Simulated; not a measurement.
# ZrGa3, r2SCAN with spin-orbit coupling: a self-consistent calculation at fixed positions

Program: an electronic-structure code (development build), plane waves with its own PAW datasets. The cell is a known structure type with other elements put in, at an estimated volume. It was generated, and needn't be a real material.

## Input

Lengths are in Å, energies in eV and positions fractional. Keys for the starting density, mixing and convergence are left out.

```yaml
crystal:
  lattice:
    - [4.025515, 0.0, 0.0]
    - [0.0, 4.025515, 0.0]
    - [0.0, 0.0, 4.025515]
  atoms:
    - { symbol: Zr, position: [0.0, 0.0, 0.0] }
    - { symbol: Ga, position: [0.0, 0.5, 0.5] }
    - { symbol: Ga, position: [0.5, 0.0, 0.5] }
    - { symbol: Ga, position: [0.5, 0.5, 0.0] }
kpoints:
  mp_grid: { grid: [5, 5, 5], shift: [0.0, 0.0, 0.0] }
magnetization:
  noncollinear: true
  spin_orbit: true
scf:
  occupations: { method: fermi_dirac }
hamiltonian:
  pseudopotentials: { kind: paw_fr }
  xc: r2scan
basis:
  ecutwfc: 500
```

## Result

- Free energy: -15555.3772 eV per cell, -3888.8443 eV per atom (its zero depends on the PAW datasets)
- Energy extrapolated to zero smearing: -15555.3540 eV per cell
- Valence electrons: 51
- k-points at the start of the run: 10
- Spin: spinor wavefunctions, with every site's spin moment under 0.01 μB

Electrons near each atom are the smooth valence density's integral over a sphere (radii in Å: Zr 1.40, Ga 1.40). The spheres may overlap, only waves up to 11 Å⁻¹ are summed, and the values aren't ionic charges.

| Atom | Electrons |
|---|---|
| Zr 1 | 10.10 |
| Ga 2 | 12.13 |
| Ga 3 | 12.13 |
| Ga 4 | 12.13 |

Long-wave Fourier components of the smooth valence density, as the integral over the cell of the density times exp(-iG·r), in electrons:

| h k l | d, Å | Re | Im |
|---|---|---|---|
| 0 0 1 | 4.026 | -2.54 | 0.00 |
| 0 1 0 | 4.026 | -2.54 | 0.00 |
| 1 0 0 | 4.026 | -2.54 | 0.00 |
| 0 1 1 | 2.846 | -3.36 | 0.00 |
| 0 1 -1 | 2.846 | -3.36 | 0.00 |
| 1 0 1 | 2.846 | -3.36 | 0.00 |
| 1 0 -1 | 2.846 | -3.36 | 0.00 |
| 1 1 0 | 2.846 | -3.36 | 0.00 |
| 1 -1 0 | 2.846 | -3.36 | 0.00 |
| 1 1 1 | 2.324 | 27.3 | 0.00 |
| 1 1 -1 | 2.324 | 27.3 | 0.00 |
| 1 -1 1 | 2.324 | 27.3 | 0.00 |
| 1 -1 -1 | 2.324 | 27.3 | 0.00 |
| 0 0 2 | 2.013 | 24.0 | 0.00 |

This state isn't known to be the ground state.
